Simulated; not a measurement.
# Pb2Se2, PBE: a self-consistent calculation at fixed positions

Program: an electronic-structure code (development build), plane waves with its own PAW datasets. The cell is a known structure type with other elements put in, then strained and with its atoms displaced. It was generated, and needn't be a real material.

## Input

Lengths are in Å, energies in eV and positions fractional. Keys for the starting density, mixing and convergence are left out.

```yaml
crystal:
  lattice:
    - [2.293086, 3.91556, 0.047768]
    - [-2.309164, 3.924842, 0.091769]
    - [-0.071748, 0.131365, 7.362679]
  atoms:
    - { symbol: Pb, position: [0.33585, 0.318253, 0.961796] }
    - { symbol: Pb, position: [0.66753, 0.706776, 0.458226] }
    - { symbol: Se, position: [0.31499, 0.375039, 0.354193] }
    - { symbol: Se, position: [0.680693, 0.685592, 0.918325] }
kpoints:
  mp_grid: { grid: [5, 5, 3], shift: [0.5, 0.5, 0.5] }
magnetization:
  spin_polarized: false
scf:
  occupations: { method: fermi_dirac, width: 0.0339 }
  lower_state_search: "off"
hamiltonian:
  pseudopotentials: { kind: paw }
  xc: pbe
basis:
  ecutwfc: 420
```

## Result

- Free energy: -34751.2857 eV per cell, -8687.8214 eV per atom (its zero depends on the PAW datasets)
- Energy extrapolated to zero smearing: -34751.2829 eV per cell
- Valence electrons: 60
- k-points at the start of the run: 38
- Spin: not polarised

Electrons near each atom are the smooth valence density's integral over a sphere (radii in Å: Pb 1.40, Se 1.40). The spheres may overlap, only waves up to 11 Å⁻¹ are summed, and the values aren't ionic charges.

| Atom | Electrons |
|---|---|
| Pb 1 | 12.10 |
| Pb 2 | 11.97 |
| Se 3 | 15.07 |
| Se 4 | 15.12 |

Long-wave Fourier components of the smooth valence density, as its integral over the cell times exp(-iG·r), in electrons:

| h k l | d, Å | Re | Im |
|---|---|---|---|
| 0 0 1 | 7.358 | 4.04 | -4.75 |
| 0 1 0 | 3.974 | -20.5 | 3.23 |
| 1 0 0 | 3.962 | -19.9 | -0.04 |
| 1 1 0 | 3.918 | -24.9 | 3.40 |
| 0 0 2 | 3.679 | 18.9 | 30.9 |
| 0 1 1 | 3.549 | -8.39 | 3.25 |
| 1 1 1 | 3.511 | 6.82 | -1.76 |
| 1 0 1 | 3.490 | -12.0 | 3.10 |
| 1 0 -1 | 3.486 | 8.70 | 0.46 |
| 0 1 -1 | 3.447 | 7.90 | -4.88 |
| 1 1 -1 | 3.409 | -12.9 | -1.75 |
| 0 1 2 | 2.748 | -5.78 | -5.72 |
| 1 1 2 | 2.731 | -13.0 | -19.2 |
| 1 0 2 | 2.698 | -6.20 | -3.67 |

This state isn't known to be the ground state.
